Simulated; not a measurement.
# Ge2TbCu2, r2SCAN: a self-consistent calculation at fixed positions

Program: an electronic-structure code (development build), plane waves with its own PAW datasets. The cell is a known structure type with other elements put in, at an estimated volume. It was generated, and needn't be a real material.

## Input

Lengths are in Å, energies in eV and positions fractional. Keys for the starting density, mixing and convergence are left out.

```yaml
crystal:
  lattice:
    - [0.0, 4.133602, 0.0]
    - [4.133602, 0.0, 0.0]
    - [2.066801, 2.066801, -5.115845]
  atoms:
    - { symbol: Ge, position: [0.384, 0.384, 0.232] }
    - { symbol: Ge, position: [0.616, 0.616, 0.768] }
    - { symbol: Tb, position: [0.0, 0.0, 0.0] }
    - { symbol: Cu, position: [0.75, 0.25, 0.5] }
    - { symbol: Cu, position: [0.25, 0.75, 0.5] }
kpoints:
  mp_grid: { grid: [5, 5, 4], shift: [0.5, 0.5, 0.0] }
magnetization:
  spin_polarized: false
scf:
  occupations: { method: methfessel_paxton, width: 0.0739 }
hamiltonian:
  pseudopotentials: { kind: paw }
  xc: r2scan
basis:
  ecutwfc: 500
```

## Result

- Free energy: -31822.2050 eV per cell, -6364.4410 eV per atom (its zero depends on the PAW datasets)
- Energy extrapolated to zero smearing: -31822.2068 eV per cell
- Valence electrons: 85
- k-points at the start of the run: 33
- Spin: not polarised

Electrons near each atom are the smooth valence density's integral over a sphere (radii in Å: Ge 1.40, Tb 1.40, Cu 1.40). The spheres may overlap, only waves up to 11 Å⁻¹ are summed, and the values aren't ionic charges.

| Atom | Electrons |
|---|---|
| Ge 1 | 13.26 |
| Ge 2 | 13.26 |
| Tb 3 | 16.81 |
| Cu 4 | 18.71 |
| Cu 5 | 18.71 |

Long-wave Fourier components of the smooth valence density, as its integral over the cell times exp(-iG·r), in electrons:

| h k l | d, Å | Re | Im |
|---|---|---|---|
| 0 0 1 | 5.116 | -16.1 | 0.00 |
| 0 1 0 | 3.833 | -2.79 | 0.00 |
| 0 1 1 | 3.833 | -2.79 | 0.00 |
| 1 0 0 | 3.833 | -2.79 | 0.00 |
| 1 0 1 | 3.833 | -2.79 | 0.00 |
| 1 1 1 | 2.923 | 1.52 | 0.00 |
| 1 -1 0 | 2.923 | 1.52 | 0.00 |
| 0 1 2 | 2.631 | 20.7 | 0.00 |
| 0 1 -1 | 2.631 | 20.7 | 0.00 |
| 1 0 2 | 2.631 | 20.7 | 0.00 |
| 1 0 -1 | 2.631 | 20.7 | 0.00 |
| 0 0 2 | 2.558 | 19.8 | 0.00 |
| 1 1 0 | 2.538 | 38.8 | 0.00 |
| 1 1 2 | 2.538 | 38.8 | 0.00 |

This state isn't known to be the ground state.
